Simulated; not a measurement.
# TiO3Y, r2SCAN: a self-consistent calculation at fixed positions

Program: an electronic-structure code (development build), plane waves with its own PAW datasets. The cell is a known structure type with other elements put in, at an estimated volume. It was generated, and needn't be a real material.

## Input

Lengths are in Å, energies in eV and positions fractional. Keys for the starting density, mixing and convergence are left out.

```yaml
crystal:
  lattice:
    - [3.98693485, 0.0, 0.0]
    - [0.0, 3.98693485, 0.0]
    - [0.0, 0.0, 3.98693485]
  atoms:
    - { symbol: Ti, position: [0.0, 0.0, 0.0], spin: 1.0 }
    - { symbol: O, position: [0.5, 0.0, 0.0] }
    - { symbol: O, position: [0.0, 0.5, 0.0] }
    - { symbol: O, position: [0.0, 0.0, 0.5] }
    - { symbol: "Y", position: [0.5, 0.5, 0.5] }
kpoints:
  mp_grid: { grid: [5, 5, 5], shift: [0.0, 0.0, 0.0] }
magnetization:
  spin_polarized: true
scf:
  occupations: { method: gaussian, width: 0.0122 }
hamiltonian:
  pseudopotentials: { kind: paw }
  xc: r2scan
basis:
  ecutwfc: 500
```

## Result

- Free energy: -8077.9844 eV per cell, -1615.5969 eV per atom (its zero depends on the PAW datasets)
- Energy extrapolated to zero smearing: -8077.9843 eV per cell
- Valence electrons: 41
- k-points at the start of the run: 10
- Spin: collinear
- Total spin moment of the cell: about 0.8 μB

Electrons near each atom are the smooth valence density's integral over a sphere (radii in Å: Ti 1.40, O 0.95, Y 1.40). The spheres may overlap, only waves up to 11 Å⁻¹ are summed, and the values aren't ionic charges. The spin moments are the program's own, from other spheres that don't overlap.

| Atom | Electrons | Spin moment, μB |
|---|---|---|
| Ti 1 | 11.84 | 0.45 |
| O 2 | 5.73 | -0.01 |
| O 3 | 5.73 | -0.01 |
| O 4 | 5.73 | -0.01 |
| Y 5 | 8.53 | 0.11 |

Long-wave Fourier components of the smooth valence density, as the integral over the cell of the density times exp(-iG·r), in electrons:

| h k l | d, Å | Re | Im |
|---|---|---|---|
| 0 0 1 | 3.987 | 7.19 | 0.00 |
| 0 1 0 | 3.987 | 7.19 | 0.00 |
| 1 0 0 | 3.987 | 7.19 | 0.00 |
| 0 1 1 | 2.819 | 7.32 | 0.00 |
| 0 1 -1 | 2.819 | 7.32 | 0.00 |
| 1 0 1 | 2.819 | 7.32 | 0.00 |
| 1 0 -1 | 2.819 | 7.32 | 0.00 |
| 1 1 0 | 2.819 | 7.32 | 0.00 |
| 1 -1 0 | 2.819 | 7.32 | 0.00 |
| 1 1 1 | 2.302 | -8.86 | 0.00 |
| 1 1 -1 | 2.302 | -8.86 | 0.00 |
| 1 -1 1 | 2.302 | -8.86 | 0.00 |
| 1 -1 -1 | 2.302 | -8.86 | 0.00 |
| 0 0 2 | 1.994 | 16.7 | 0.00 |

This state isn't known to be the ground state.
